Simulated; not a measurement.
# NaFeZr2F11, a composed functional: a self-consistent calculation at fixed positions

Program: an electronic-structure code (development build), plane waves with its own PAW datasets. The cell is strained, with displaced atoms. It was generated, and needn't be a real material.

## Input

Lengths are in Å, energies in eV and positions fractional. Keys for the starting density, mixing and convergence are left out.

```yaml
crystal:
  lattice:
    - [4.612769, 3.433143, 0.000304]
    - [4.602548, -3.419382, 0.003863]
    - [3.479286, 0.008877, -7.070099]
  atoms:
    - { symbol: Na, position: [0.021801, 0.999156, 0.970613] }
    - { symbol: Fe, position: [0.004858, 0.98637, 0.499024] }
    - { symbol: Zr, position: [0.468078, 0.493485, 0.776556] }
    - { symbol: Zr, position: [0.507358, 0.489469, 0.220275] }
    - { symbol: F, position: [0.535573, 0.494589, 0.477692] }
    - { symbol: F, position: [0.337456, 0.6658, 0.999358] }
    - { symbol: F, position: [0.651376, 0.347689, 0.016456] }
    - { symbol: F, position: [0.23206, 0.252895, 0.376197] }
    - { symbol: F, position: [0.774256, 0.763475, 0.618126] }
    - { symbol: F, position: [0.237104, 0.276191, 0.908677] }
    - { symbol: F, position: [0.762231, 0.710887, 0.096165] }
    - { symbol: F, position: [0.263005, 0.802376, 0.676464] }
    - { symbol: F, position: [0.195629, 0.771162, 0.306393] }
    - { symbol: F, position: [0.778775, 0.179983, 0.309291] }
    - { symbol: F, position: [0.804961, 0.22543, 0.69034] }
kpoints:
  mp_grid: { grid: [4, 4, 3], shift: [0.0, 0.5, 0.0] }
magnetization:
  spin_polarized: false
scf:
  occupations: { method: fermi_dirac, width: 0.0245 }
  lower_state_search: "off"
hamiltonian:
  pseudopotentials: { kind: paw }
  xc: { exchange: { b88: 0.22, pbe: 0.78 }, correlation: pbesol }
basis:
  ecutwfc: 420
```

## Result

- Free energy: -23291.7373 eV per cell, -1552.7825 eV per atom (its zero depends on the PAW datasets)
- Energy extrapolated to zero smearing: -23291.7372 eV per cell
- Valence electrons: 126
- k-points at the start of the run: 24
- Spin: not polarised

Electrons near each atom are the smooth valence density's integral over a sphere (radii in Å: Na 1.40, Fe 1.40, Zr 1.40, F 0.96). The spheres may overlap, only waves up to 11 Å⁻¹ are summed, and the values aren't ionic charges.

| Atom | Electrons |
|---|---|
| Na 1 | 8.36 |
| Fe 2 | 15.49 |
| Zr 3 | 10.40 |
| Zr 4 | 10.53 |
| F 5 | 6.74 |
| F 6 | 6.79 |
| F 7 | 6.83 |
| F 8 | 6.71 |
| F 9 | 6.71 |
| F 10 | 6.78 |
| F 11 | 6.73 |
| F 12 | 6.76 |
| F 13 | 6.70 |
| F 14 | 6.71 |
| F 15 | 6.69 |

Long-wave Fourier components of the smooth valence density, as its integral over the cell times exp(-iG·r), in electrons:

| h k l | d, Å | Re | Im |
|---|---|---|---|
| 0 0 1 | 7.072 | -5.36 | -0.97 |
| 1 0 0 | 5.282 | -1.52 | -1.58 |
| 0 1 0 | 5.271 | -4.98 | 0.61 |
| 1 0 1 | 4.956 | -10.5 | -1.01 |
| 0 1 1 | 4.942 | -16.3 | 1.29 |
| 1 1 1 | 4.550 | -5.25 | -1.46 |
| 1 1 0 | 4.135 | 53.0 | 0.03 |
| 1 0 -1 | 3.754 | -12.0 | -3.37 |
| 0 1 -1 | 3.752 | -11.6 | -3.98 |
| 1 1 2 | 3.578 | -1.56 | -0.72 |
| 0 0 2 | 3.536 | 11.9 | 1.93 |
| 1 -1 0 | 3.426 | 34.9 | -1.86 |
| 1 0 2 | 3.419 | 38.6 | 2.92 |
| 0 1 2 | 3.412 | 35.2 | 4.29 |

This state isn't known to be the ground state.
